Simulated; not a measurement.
# BiGd, r2SCAN +U: a self-consistent calculation at fixed positions

Program: an electronic-structure code (development build), plane waves with its own PAW datasets. The cell is a known structure type with other elements put in, at an estimated volume. It was generated, and needn't be a real material.

## Input

Lengths are in Å, energies in eV and positions fractional. Keys for the starting density, mixing and convergence are left out.

```yaml
crystal:
  lattice:
    - [0.0, 3.251087, 3.251087]
    - [3.251087, 0.0, 3.251087]
    - [3.251087, 3.251087, 0.0]
  atoms:
    - { symbol: Bi, position: [0.0, 0.0, 0.0] }
    - { symbol: Gd, position: [0.5, 0.5, 0.5] }
kpoints:
  mp_grid: { grid: [5, 5, 5], shift: [0.0, 0.0, 0.0] }
magnetization:
  spin_polarized: false
scf:
  occupations: { method: fermi_dirac, width: 0.0156 }
hamiltonian:
  pseudopotentials: { kind: paw }
  xc: r2scan
  hubbard:
    projectors: all-electron-ortho-atomic
    sites: [{ species: Gd, l: f, u_eff: 4.02 }]
basis:
  ecutwfc: 500
```

## Result

- Free energy: -21750.6631 eV per cell, -10875.3316 eV per atom (its zero depends on the PAW datasets)
- Energy extrapolated to zero smearing: -21750.6615 eV per cell
- Valence electrons: 33
- k-points at the start of the run: 63 (the crystal's symmetry wasn't imposed)
- Spin: not polarised

Electrons near each atom are the smooth valence density's integral over a sphere (radii in Å: Bi 1.40, Gd 1.40). The spheres may overlap, only waves up to 11 Å⁻¹ are summed, and the values aren't ionic charges.

| Atom | Electrons |
|---|---|
| Bi 1 | 13.02 |
| Gd 2 | 15.85 |

Eigenvalues of the Hubbard occupation matrices (for one spin):

- Gd 2 4f: 0.00 0.00 0.00 0.96 0.96 0.96 1.00

Long-wave Fourier components of the smooth valence density, as its integral over the cell times exp(-iG·r), in electrons:

| h k l | d, Å | Re | Im |
|---|---|---|---|
| 0 0 1 | 3.754 | -2.61 | 0.00 |
| 0 1 0 | 3.754 | -2.61 | 0.00 |
| 1 0 0 | 3.754 | -2.61 | 0.00 |
| 1 1 1 | 3.754 | -2.61 | 0.00 |
| 0 1 1 | 3.251 | 19.9 | 0.00 |
| 1 0 1 | 3.251 | 19.9 | 0.00 |
| 1 1 0 | 3.251 | 19.9 | 0.00 |
| 0 1 -1 | 2.299 | 13.6 | 0.00 |
| 1 0 -1 | 2.299 | 13.6 | 0.00 |
| 1 1 2 | 2.299 | 13.6 | 0.00 |
| 1 2 1 | 2.299 | 13.6 | 0.00 |
| 1 -1 0 | 2.299 | 13.6 | 0.00 |
| 2 1 1 | 2.299 | 13.6 | 0.00 |
| 1 1 -1 | 1.960 | -2.41 | 0.00 |

A later search on this cell and these settings reached a lower state, so the state above isn't the ground state.
